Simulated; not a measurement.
# Cd2P2S6, PBE: a self-consistent calculation at fixed positions

Program: an electronic-structure code (development build), plane waves with its own PAW datasets. The cell is disordered. It was generated, and needn't be a real material.

## Input

Lengths are in Å, energies in eV and positions fractional. Keys for the starting density, mixing and convergence are left out.

```yaml
crystal:
  lattice:
    - [6.25125, 1.057084, -0.712411]
    - [-1.781044, 6.052768, 0.836867]
    - [0.510224, -0.283214, 5.977231]
  atoms:
    - { symbol: Cd, position: [0.474842, 0.785452, 0.088873] }
    - { symbol: Cd, position: [0.189319, 0.342387, 0.29581] }
    - { symbol: P, position: [0.048707, 0.946638, 0.971175] }
    - { symbol: P, position: [0.149274, 0.698228, 0.61264] }
    - { symbol: S, position: [0.859131, 0.933435, 0.386199] }
    - { symbol: S, position: [0.359496, 0.280205, 0.839041] }
    - { symbol: S, position: [0.782655, 0.229706, 0.786429] }
    - { symbol: S, position: [0.469059, 0.033831, 0.508186] }
    - { symbol: S, position: [0.5809, 0.642121, 0.637767] }
    - { symbol: S, position: [0.727335, 0.392027, 0.33897] }
kpoints:
  mp_grid: { grid: [3, 3, 3], shift: [0.0, 0.5, 0.5] }
magnetization:
  spin_polarized: false
scf:
  occupations: { method: fermi_dirac }
  lower_state_search: "off"
hamiltonian:
  pseudopotentials: { kind: paw }
  xc: pbe
basis:
  ecutwfc: 420
```

## Result

- Free energy: -23424.5699 eV per cell, -2342.4570 eV per atom (its zero depends on the PAW datasets)
- Energy extrapolated to zero smearing: -23424.4378 eV per cell
- Valence electrons: 86
- k-points at the start of the run: 14
- Spin: not polarised

Electrons near each atom are the smooth valence density's integral over a sphere (radii in Å: Cd 1.40, P 1.39, S 1.32). The spheres may overlap, only waves up to 11 Å⁻¹ are summed, and the values aren't ionic charges.

| Atom | Electrons |
|---|---|
| Cd 1 | 18.45 |
| Cd 2 | 18.45 |
| P 3 | 3.84 |
| P 4 | 3.82 |
| S 5 | 4.94 |
| S 6 | 4.92 |
| S 7 | 4.87 |
| S 8 | 4.94 |
| S 9 | 4.94 |
| S 10 | 4.91 |

Long-wave Fourier components of the smooth valence density, as its integral over the cell times exp(-iG·r), in electrons:

| h k l | d, Å | Re | Im |
|---|---|---|---|
| 1 0 0 | 6.322 | -13.9 | -12.6 |
| 0 1 0 | 6.299 | -1.39 | -0.63 |
| 0 0 1 | 5.992 | 0.37 | -17.8 |
| 1 -1 0 | 4.782 | 4.24 | 23.8 |
| 0 1 1 | 4.473 | 2.57 | 17.0 |
| 1 0 -1 | 4.411 | 0.78 | -1.61 |
| 1 0 1 | 4.290 | -21.7 | -3.53 |
| 0 1 -1 | 4.221 | 8.02 | 7.02 |
| 1 1 0 | 4.199 | -10.2 | -10.4 |
| 1 -1 -1 | 3.862 | -21.1 | 13.3 |
| 1 -1 1 | 3.624 | 14.6 | 2.40 |
| 1 1 1 | 3.472 | -0.36 | 2.04 |
| 1 1 -1 | 3.406 | 10.3 | -26.6 |
| 2 0 0 | 3.161 | 1.78 | -3.53 |

This state isn't known to be the ground state.
